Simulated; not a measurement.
# Si2CaCu2, r2SCAN with spin-orbit coupling: a self-consistent calculation at fixed positions

Program: an electronic-structure code (development build), plane waves with its own PAW datasets. The cell is strained, with displaced atoms. It was generated, and needn't be a real material.

## Input

Lengths are in Å, energies in eV and positions fractional. Keys for the starting density, mixing and convergence are left out.

```yaml
crystal:
  lattice:
    - [0.035454, 3.870556, -0.082367]
    - [3.983239, 0.035454, 0.001745]
    - [2.007186, 2.054944, -5.015816]
  atoms:
    - { symbol: Si, position: [0.370146, 0.39741, 0.209071] }
    - { symbol: Si, position: [0.608329, 0.591493, 0.771927] }
    - { symbol: Ca, position: [0.00215, 0.014829, 0.979229] }
    - { symbol: Cu, position: [0.752852, 0.249855, 0.50093], spin: 1, spin_axis: [0.34726, 0.35552, -0.86777] }
    - { symbol: Cu, position: [0.278858, 0.749242, 0.482809], spin: 1, spin_axis: [0.34726, 0.35552, -0.86777] }
kpoints:
  mp_grid: { grid: [5, 5, 4], shift: [0.5, 0.0, 0.5] }
magnetization:
  noncollinear: true
  spin_orbit: true
scf:
  occupations: { method: fermi_dirac }
hamiltonian:
  pseudopotentials: { kind: paw_fr }
  xc: r2scan
basis:
  ecutwfc: 500
```

## Result

- Free energy: -16359.6749 eV per cell, -3271.9350 eV per atom (its zero depends on the PAW datasets)
- Energy extrapolated to zero smearing: -16359.6448 eV per cell
- Valence electrons: 56
- k-points at the start of the run: 100
- Spin: spinor wavefunctions, with every site's spin moment under 0.01 μB

Electrons near each atom are the smooth valence density's integral over a sphere (radii in Å: Si 1.40, Ca 1.40, Cu 1.40). The spheres may overlap, only waves up to 11 Å⁻¹ are summed, and the values aren't ionic charges.

| Atom | Electrons |
|---|---|
| Si 1 | 3.74 |
| Si 2 | 3.76 |
| Ca 3 | 8.63 |
| Cu 4 | 18.82 |
| Cu 5 | 18.79 |

Long-wave Fourier components of the smooth valence density, as its integral over the cell times exp(-iG·r), in electrons:

| h k l | d, Å | Re | Im |
|---|---|---|---|
| 0 0 1 | 4.972 | -25.3 | -0.66 |
| 0 1 0 | 3.699 | 3.58 | -0.72 |
| 0 1 1 | 3.695 | 5.90 | 0.09 |
| 1 0 1 | 3.656 | 4.48 | 0.36 |
| 1 0 0 | 3.555 | 1.46 | 0.00 |
| 1 1 1 | 2.800 | -21.2 | 1.74 |
| 1 -1 0 | 2.750 | -20.9 | 3.33 |
| 1 0 2 | 2.571 | 6.05 | 1.29 |
| 0 1 -1 | 2.550 | 3.66 | -1.00 |
| 0 1 2 | 2.546 | 2.25 | 0.57 |
| 0 0 2 | 2.486 | 29.7 | 3.78 |
| 1 1 2 | 2.471 | 31.1 | 0.89 |
| 1 0 -1 | 2.466 | 8.66 | -1.19 |
| 1 -1 1 | 2.438 | 30.9 | -0.36 |

This state isn't known to be the ground state.
